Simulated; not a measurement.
# Sn4Pt4I2Si, r2SCAN: a self-consistent calculation at fixed positions

Program: an electronic-structure code (development build), plane waves with its own PAW datasets. The cell is a crystal's, with a point defect. It was generated, and needn't be a real material.

## Input

Lengths are in Å, energies in eV and positions fractional. Keys for the starting density, mixing and convergence are left out.

```yaml
crystal:
  lattice:
    - [4.794059, 0.028012, -0.022504]
    - [0.028012, 4.756965, 0.017376]
    - [-0.051016, 0.03939, 10.8008]
  atoms:
    - { symbol: Sn, position: [0.997057, 0.995662, 0.489042] }
    - { symbol: Sn, position: [0.497556, 0.482588, 0.499693] }
    - { symbol: Pt, position: [0.986493, 0.003529, 0.000528] }
    - { symbol: Pt, position: [0.506876, 0.526488, 0.000721] }
    - { symbol: Pt, position: [0.007542, 0.514186, 0.626897] }
    - { symbol: Pt, position: [0.513337, 0.993921, 0.371898] }
    - { symbol: Sn, position: [0.004012, 0.485683, 0.880364] }
    - { symbol: Sn, position: [0.500946, 0.010548, 0.12584] }
    - { symbol: I, position: [0.013953, 0.516677, 0.247871] }
    - { symbol: I, position: [0.510283, 0.992417, 0.748821] }
    - { symbol: Si, position: [0.030698, 0.969751, 0.214434] }
kpoints:
  mp_grid: { grid: [4, 4, 2], shift: [0.0, 0.5, 0.0] }
magnetization:
  spin_polarized: false
scf:
  occupations: { method: fermi_dirac }
  lower_state_search: "off"
hamiltonian:
  pseudopotentials: { kind: paw }
  xc: r2scan
basis:
  ecutwfc: 500
```

## Result

- Free energy: -89995.3735 eV per cell, -8181.3976 eV per atom (its zero depends on the PAW datasets)
- Energy extrapolated to zero smearing: -89995.3170 eV per cell
- Valence electrons: 166
- k-points at the start of the run: 16
- Spin: not polarised

Electrons near each atom are the smooth valence density's integral over a sphere (radii in Å: Sn 1.40, Pt 1.40, I 1.40, Si 1.40). The spheres may overlap, only waves up to 11 Å⁻¹ are summed, and the values aren't ionic charges.

| Atom | Electrons |
|---|---|
| Sn 1 | 12.25 |
| Sn 2 | 12.19 |
| Pt 3 | 17.12 |
| Pt 4 | 16.95 |
| Pt 5 | 16.98 |
| Pt 6 | 17.13 |
| Sn 7 | 12.28 |
| Sn 8 | 12.49 |
| I 9 | 15.41 |
| I 10 | 15.02 |
| Si 11 | 4.08 |

Long-wave Fourier components of the smooth valence density, as its integral over the cell times exp(-iG·r), in electrons:

| h k l | d, Å | Re | Im |
|---|---|---|---|
| 0 0 1 | 10.800 | 3.92 | -5.00 |
| 0 0 2 | 5.400 | 22.4 | -0.46 |
| 1 0 0 | 4.794 | 2.19 | 1.46 |
| 0 1 0 | 4.757 | 2.76 | 3.86 |
| 1 0 -1 | 4.397 | 1.65 | -4.98 |
| 1 0 1 | 4.366 | 0.06 | 7.26 |
| 0 1 1 | 4.365 | 0.89 | -11.0 |
| 0 1 -1 | 4.341 | -0.69 | 12.1 |
| 1 0 -2 | 3.602 | 0.99 | 8.27 |
| 0 0 3 | 3.600 | 11.6 | -0.23 |
| 0 1 2 | 3.583 | -1.27 | 6.15 |
| 1 0 2 | 3.568 | -2.04 | -3.97 |
| 0 1 -2 | 3.556 | -3.28 | -8.31 |
| 1 1 0 | 3.397 | -20.9 | 4.35 |

This state isn't known to be the ground state.
